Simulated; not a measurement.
# Sn2H8, r2SCAN with spin-orbit coupling: a self-consistent calculation at fixed positions

Program: an electronic-structure code (development build), plane waves with its own PAW datasets. The cell matches entry 2104156 of the Crystallography Open Database, at 1.025 times its volume per atom.

## Input

Lengths are in Å, energies in eV and positions fractional. Keys for the starting density, mixing and convergence are left out.

```yaml
crystal:
  lattice:
    - [0.0, 4.585017, 0.0]
    - [4.473826, -2.292509, 0.0]
    - [-0.154456, 2.292509, -7.700753]
  atoms:
    - { symbol: Sn, position: [0.9258, 0.75, 0.75] }
    - { symbol: Sn, position: [0.0742, 0.25, 0.25] }
    - { symbol: H, position: [0.9698, 0.4509, 0.8035] }
    - { symbol: H, position: [0.3224, 0.0491, 0.6965] }
    - { symbol: H, position: [0.0302, 0.5491, 0.1965] }
    - { symbol: H, position: [0.6776, 0.9509, 0.3035] }
    - { symbol: H, position: [0.7493, 0.6467, 0.5765] }
    - { symbol: H, position: [0.6791, 0.8533, 0.9235] }
    - { symbol: H, position: [0.2507, 0.3533, 0.4235] }
    - { symbol: H, position: [0.3209, 0.1467, 0.0765] }
kpoints:
  mp_grid: { grid: [5, 4, 3], shift: [0.0, 0.0, 0.5] }
magnetization:
  noncollinear: true
  spin_orbit: true
scf:
  occupations: { method: methfessel_paxton, width: 0.1358 }
hamiltonian:
  pseudopotentials: { kind: paw_fr }
  xc: r2scan
basis:
  ecutwfc: 500
```

## Result

- Free energy: -12181.8559 eV per cell, -1218.1856 eV per atom (its zero depends on the PAW datasets)
- Energy extrapolated to zero smearing: -12181.8559 eV per cell
- Valence electrons: 36
- k-points at the start of the run: 31
- Spin: spinor wavefunctions, with every site's spin moment under 0.01 μB

Electrons near each atom are the smooth valence density's integral over a sphere (radii in Å: Sn 1.40, H 0.66). The spheres may overlap, only waves up to 11 Å⁻¹ are summed, and the values aren't ionic charges.

| Atom | Electrons |
|---|---|
| Sn 1 | 12.56 |
| Sn 2 | 12.56 |
| H 3 | 0.65 |
| H 4 | 0.65 |
| H 5 | 0.65 |
| H 6 | 0.65 |
| H 7 | 0.66 |
| H 8 | 0.66 |
| H 9 | 0.66 |
| H 10 | 0.66 |

Long-wave Fourier components of the smooth valence density, as its integral over the cell times exp(-iG·r), in electrons:

| h k l | d, Å | Re | Im |
|---|---|---|---|
| 1 0 0 | 3.953 | 17.8 | 0.00 |
| 1 -1 1 | 3.953 | 17.8 | 0.00 |
| 1 0 1 | 3.935 | -9.05 | 0.00 |
| 1 -1 0 | 3.935 | 9.05 | 0.00 |
| 0 1 -1 | 3.902 | 20.6 | 0.00 |
| 0 0 2 | 3.850 | -20.2 | 0.00 |
| 0 1 1 | 3.835 | -19.0 | 0.00 |
| 1 0 -1 | 3.209 | 8.16 | 0.00 |
| 1 -1 2 | 3.209 | -8.16 | 0.00 |
| 1 0 2 | 3.180 | -17.1 | 0.00 |
| 1 -1 -1 | 3.180 | -17.1 | 0.00 |
| 1 1 0 | 2.474 | -10.3 | 0.00 |
| 1 -2 1 | 2.474 | 10.3 | 0.00 |
| 1 0 -2 | 2.469 | -12.1 | 0.00 |

This state isn't known to be the ground state.
